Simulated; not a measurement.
# O2NaCu, B3LYP: a self-consistent calculation at fixed positions

Program: an electronic-structure code (development build), plane waves with its own PAW datasets. The cell is a known structure type with other elements put in, at an estimated volume. It was generated, and needn't be a real material.

## Input

Lengths are in Å, energies in eV and positions fractional. Keys for the starting density, mixing and convergence are left out.

```yaml
crystal:
  lattice:
    - [0.0, 2.87272287, 0.0]
    - [2.82752195, -1.43636093, 0.0]
    - [-0.57228463, 1.43636093, -5.33888407]
  atoms:
    - { symbol: O, position: [0.278, 0.761, 0.205] }
    - { symbol: O, position: [0.722, 0.239, 0.795] }
    - { symbol: Na, position: [0.5, 0.5, 0.5] }
    - { symbol: Cu, position: [0.0, 0.0, 0.0], spin: 1.0 }
kpoints:
  mp_grid: { grid: [7, 6, 4], shift: [0, 0, 0] }
magnetization:
  spin_polarized: true
scf:
  occupations: { method: fermi_dirac, width: 0.0127 }
  lower_state_search: full
hamiltonian:
  pseudopotentials: { kind: paw }
  xc: b3lyp
basis:
  ecutwfc: 420
```

## Result

- Free energy: -9259.2482 eV per cell, -2314.8120 eV per atom (its zero depends on the PAW datasets)
- Valence electrons: 40
- Spin: collinear
- Total spin moment of the cell: about 2.0 μB

Electrons near each atom are the smooth valence density's integral over a sphere (radii in Å: O 0.95, Na 1.40, Cu 1.40). The spheres may overlap, only waves up to 11 Å⁻¹ are summed, and the values aren't ionic charges. The spin moments are the program's own, from other spheres that don't overlap.

| Atom | Electrons | Spin moment, μB |
|---|---|---|
| O 1 | 5.64 | 0.50 |
| O 2 | 5.64 | 0.50 |
| Na 3 | 8.56 | 0.01 |
| Cu 4 | 18.89 | 0.97 |

Long-wave Fourier components of the smooth valence density, as its integral over the cell times exp(-iG·r), in electrons:

| h k l | d, Å | Re | Im |
|---|---|---|---|
| 0 0 1 | 5.339 | 12.3 | 0.00 |
| 0 1 0 | 2.811 | 8.03 | 0.00 |
| 0 0 2 | 2.669 | 12.9 | 0.00 |
| 0 1 -1 | 2.605 | 12.1 | 0.00 |
| 1 0 0 | 2.516 | 5.65 | 0.00 |
| 1 -1 1 | 2.516 | 5.65 | 0.00 |
| 1 -1 0 | 2.461 | 11.5 | 0.00 |
| 1 0 1 | 2.461 | 11.5 | 0.00 |
| 0 1 1 | 2.385 | 26.1 | 0.00 |
| 1 0 -1 | 2.127 | 23.3 | 0.00 |
| 1 -1 2 | 2.127 | 23.3 | 0.00 |
| 0 1 -2 | 2.048 | 2.49 | 0.00 |
| 1 -1 -1 | 2.031 | 3.77 | 0.00 |
| 1 0 2 | 2.031 | 3.77 | 0.00 |

This state isn't known to be the ground state.
